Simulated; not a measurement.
# O9Nb2Ca5, a composed functional: a self-consistent calculation at fixed positions

Program: an electronic-structure code (development build), plane waves with its own PAW datasets. The cell is a known structure type with other elements put in, then strained and with its atoms displaced. It was generated, and needn't be a real material.

## Input

Lengths are in Å, energies in eV and positions fractional. Keys for the starting density, mixing and convergence are left out.

```yaml
crystal:
  lattice:
    - [2.647875, 4.901708, 0.019337]
    - [-2.753928, 4.962938, -0.135884]
    - [-2.504936, 1.582106, 7.919064]
  atoms:
    - { symbol: O, position: [0.152965, 0.054862, 0.312491] }
    - { symbol: O, position: [0.784196, 0.847425, 0.314313] }
    - { symbol: O, position: [0.362293, 0.479485, 0.306507] }
    - { symbol: O, position: [0.219775, 0.93655, 0.68625] }
    - { symbol: O, position: [0.632496, 0.159983, 0.685947] }
    - { symbol: O, position: [0.848374, 0.52119, 0.693856] }
    - { symbol: O, position: [0.262603, 0.731017, 0.999421] }
    - { symbol: O, position: [0.995047, 0.270384, 0.997735] }
    - { symbol: O, position: [0.738967, 0.994183, 0.000996] }
    - { symbol: Nb, position: [0.060174, 0.874114, 0.19582] }
    - { symbol: Nb, position: [0.937048, 0.125252, 0.804199] }
    - { symbol: Ca, position: [0.196442, 0.596409, 0.605098] }
    - { symbol: Ca, position: [0.799041, 0.409195, 0.392078] }
    - { symbol: Ca, position: [0.370102, 0.269603, 0.104164] }
    - { symbol: Ca, position: [0.627639, 0.7429, 0.895762] }
    - { symbol: Ca, position: [0.497782, 0.001479, 0.502009] }
kpoints:
  mp_grid: { grid: [4, 4, 3], shift: [0.0, 0.0, 0.5] }
magnetization:
  spin_polarized: false
scf:
  occupations: { method: fermi_dirac }
  lower_state_search: "off"
hamiltonian:
  pseudopotentials: { kind: paw }
  xc:
    exchange: { pbe: { weight: 1.0, kappa: 0.684, mu: 0.1269 } }
    correlation: { pbe: { weight: 1.0, beta: 0.0629 } }
basis:
  ecutwfc: 420
```

## Result

- Free energy: -22995.8156 eV per cell, -1437.2385 eV per atom (its zero depends on the PAW datasets)
- Energy extrapolated to zero smearing: -22995.7236 eV per cell
- Valence electrons: 130
- k-points at the start of the run: 26
- Spin: not polarised

Electrons near each atom are the smooth valence density's integral over a sphere (radii in Å: O 0.95, Nb 1.40, Ca 1.40). The spheres may overlap, only waves up to 11 Å⁻¹ are summed, and the values aren't ionic charges.

| Atom | Electrons |
|---|---|
| O 1 | 5.77 |
| O 2 | 5.77 |
| O 3 | 5.74 |
| O 4 | 5.80 |
| O 5 | 5.75 |
| O 6 | 5.72 |
| O 7 | 5.72 |
| O 8 | 5.68 |
| O 9 | 5.73 |
| Nb 10 | 12.43 |
| Nb 11 | 12.36 |
| Ca 12 | 8.63 |
| Ca 13 | 8.62 |
| Ca 14 | 8.82 |
| Ca 15 | 8.82 |
| Ca 16 | 8.80 |

Long-wave Fourier components of the smooth valence density, as its integral over the cell times exp(-iG·r), in electrons:

| h k l | d, Å | Re | Im |
|---|---|---|---|
| 0 0 1 | 8.005 | 3.47 | 0.05 |
| 1 1 0 | 4.851 | 9.79 | 0.75 |
| 1 0 0 | 4.637 | 10.2 | 0.07 |
| 0 1 1 | 4.631 | 8.98 | 0.29 |
| 0 1 0 | 4.531 | 16.5 | 0.56 |
| 1 1 1 | 4.525 | 17.2 | 0.06 |
| 1 0 -1 | 4.316 | 15.7 | 0.43 |
| 0 0 2 | 4.003 | -6.28 | -0.03 |
| 1 1 -1 | 3.853 | -4.74 | 0.72 |
| 1 0 1 | 3.765 | -4.62 | 0.22 |
| 0 1 2 | 3.634 | -5.09 | 0.44 |
| 0 1 -1 | 3.492 | 4.84 | -0.18 |
| 1 1 2 | 3.402 | 5.40 | -0.23 |
| 1 0 -2 | 3.296 | 5.02 | -0.70 |

This state isn't known to be the ground state.
